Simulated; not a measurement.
# Li3TbSb2, PBE: a self-consistent calculation at fixed positions

Program: an electronic-structure code (development build), plane waves with its own PAW datasets. The cell is disordered. It was generated, and needn't be a real material.

## Input

Lengths are in Å, energies in eV and positions fractional. Keys for the starting density, mixing and convergence are left out.

```yaml
crystal:
  lattice:
    - [4.308758, -0.10975, -0.386645]
    - [-0.776773, 5.231321, 0.595326]
    - [-0.008827, 0.213095, 5.824708]
  atoms:
    - { symbol: Li, position: [0.487753, 0.02738, 0.00313] }
    - { symbol: Li, position: [0.022619, 0.387093, 0.215394] }
    - { symbol: Li, position: [0.535398, 0.549477, 0.999134] }
    - { symbol: Tb, position: [0.598206, 0.579225, 0.500999] }
    - { symbol: Sb, position: [0.195546, 0.987991, 0.486289] }
    - { symbol: Sb, position: [0.016159, 0.248674, 0.799885] }
kpoints:
  mp_grid: { grid: [4, 4, 3], shift: [0.5, 0.5, 0.5] }
magnetization:
  spin_polarized: false
scf:
  occupations: { method: fermi_dirac }
  lower_state_search: "off"
hamiltonian:
  pseudopotentials: { kind: paw }
  xc: pbe
basis:
  ecutwfc: 420
```

## Result

- Free energy: -23522.5727 eV per cell, -3920.4288 eV per atom (its zero depends on the PAW datasets)
- Energy extrapolated to zero smearing: -23522.1248 eV per cell
- Valence electrons: 58
- k-points at the start of the run: 24
- Spin: not polarised

Electrons near each atom are the smooth valence density's integral over a sphere (radii in Å: Li 1.40, Tb 1.40, Sb 1.40). The spheres may overlap, only waves up to 11 Å⁻¹ are summed, and the values aren't ionic charges.

| Atom | Electrons |
|---|---|
| Li 1 | 2.72 |
| Li 2 | 2.84 |
| Li 3 | 2.73 |
| Tb 4 | 16.95 |
| Sb 5 | 13.23 |
| Sb 6 | 13.29 |

Long-wave Fourier components of the smooth valence density, as its integral over the cell times exp(-iG·r), in electrons:

| h k l | d, Å | Re | Im |
|---|---|---|---|
| 0 0 1 | 5.752 | -19.4 | 8.63 |
| 0 1 0 | 5.188 | -3.10 | -5.18 |
| 1 0 0 | 4.247 | 1.10 | -3.46 |
| 0 1 1 | 4.138 | 10.4 | -10.5 |
| 0 1 -1 | 3.618 | -7.27 | -10.9 |
| 1 -1 0 | 3.598 | 15.6 | -0.09 |
| 1 0 -1 | 3.531 | 7.06 | -5.45 |
| 1 0 1 | 3.312 | 6.39 | 8.56 |
| 1 -1 -1 | 3.279 | -6.27 | 11.6 |
| 1 1 0 | 3.043 | 6.22 | -29.3 |
| 0 0 2 | 2.876 | 14.8 | 5.54 |
| 1 -1 1 | 2.864 | -20.7 | 13.9 |
| 1 1 1 | 2.725 | -2.59 | 14.2 |
| 0 1 2 | 2.672 | 4.01 | 15.5 |

This state isn't known to be the ground state.
